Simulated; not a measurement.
# Y4Si4Mg4, a composed functional: a self-consistent calculation at fixed positions

Program: an electronic-structure code (development build), plane waves with its own PAW datasets. The cell is a known structure type with other elements put in, then strained and with its atoms displaced. It was generated, and needn't be a real material.

## Input

Lengths are in Å, energies in eV and positions fractional. Keys for the starting density, mixing and convergence are left out.

```yaml
crystal:
  lattice:
    - [7.623957, -0.026311, 0.186133]
    - [-0.015583, 4.470278, -0.023973]
    - [0.207042, -0.045024, 8.368547]
  atoms:
    - { symbol: "Y", position: [0.039423, 0.275544, 0.700047] }
    - { symbol: "Y", position: [0.473134, 0.720163, 0.202979] }
    - { symbol: "Y", position: [0.487463, 0.215833, 0.822962] }
    - { symbol: "Y", position: [0.993154, 0.732127, 0.304704] }
    - { symbol: Si, position: [0.24336, 0.27916, 0.392021] }
    - { symbol: Si, position: [0.250337, 0.767517, 0.898937] }
    - { symbol: Si, position: [0.760274, 0.318762, 0.108124] }
    - { symbol: Si, position: [0.723851, 0.670652, 0.599335] }
    - { symbol: Mg, position: [0.114235, 0.227338, 0.040478] }
    - { symbol: Mg, position: [0.348032, 0.802638, 0.550878] }
    - { symbol: Mg, position: [0.632159, 0.230527, 0.416708] }
    - { symbol: Mg, position: [0.851556, 0.82327, 0.971442] }
kpoints:
  mp_grid: { grid: [3, 4, 2], shift: [0.5, 0.5, 0.0] }
magnetization:
  spin_polarized: false
scf:
  occupations: { method: gaussian, width: 0.1404 }
  lower_state_search: "off"
hamiltonian:
  pseudopotentials: { kind: paw }
  xc: { exchange: r2scan, correlation: pbesol }
basis:
  ecutwfc: 500
```

## Result

- Free energy: -25749.1592 eV per cell, -2145.7633 eV per atom (its zero depends on the PAW datasets)
- Energy extrapolated to zero smearing: -25749.1079 eV per cell
- Valence electrons: 100
- k-points at the start of the run: 12
- Spin: not polarised

Electrons near each atom are the smooth valence density's integral over a sphere (radii in Å: Y 1.40, Si 1.40, Mg 1.40). The spheres may overlap, only waves up to 11 Å⁻¹ are summed, and the values aren't ionic charges.

| Atom | Electrons |
|---|---|
| Y 1 | 8.78 |
| Y 2 | 8.83 |
| Y 3 | 8.79 |
| Y 4 | 8.80 |
| Si 5 | 3.28 |
| Si 6 | 3.31 |
| Si 7 | 3.34 |
| Si 8 | 3.12 |
| Mg 9 | 9.08 |
| Mg 10 | 8.98 |
| Mg 11 | 8.97 |
| Mg 12 | 9.03 |

Long-wave Fourier components of the smooth valence density, as its integral over the cell times exp(-iG·r), in electrons:

| h k l | d, Å | Re | Im |
|---|---|---|---|
| 0 0 1 | 8.361 | 2.09 | -3.19 |
| 1 0 0 | 7.617 | 0.54 | -3.73 |
| 1 0 1 | 5.773 | 14.7 | 2.60 |
| 1 0 -1 | 5.498 | 5.95 | 1.77 |
| 0 1 0 | 4.470 | 4.34 | -1.13 |
| 0 0 2 | 4.180 | 6.00 | 3.12 |
| 0 1 -1 | 3.959 | -8.17 | -5.11 |
| 0 1 1 | 3.925 | 13.7 | 1.51 |
| 1 -1 0 | 3.866 | -0.87 | 0.27 |
| 1 1 0 | 3.844 | -1.27 | -1.58 |
| 2 0 0 | 3.808 | 12.9 | -0.57 |
| 1 0 2 | 3.743 | -5.15 | -2.47 |
| 1 0 -2 | 3.591 | 10.2 | 5.41 |
| 1 -1 1 | 3.555 | 18.4 | 4.82 |

This state isn't known to be the ground state.
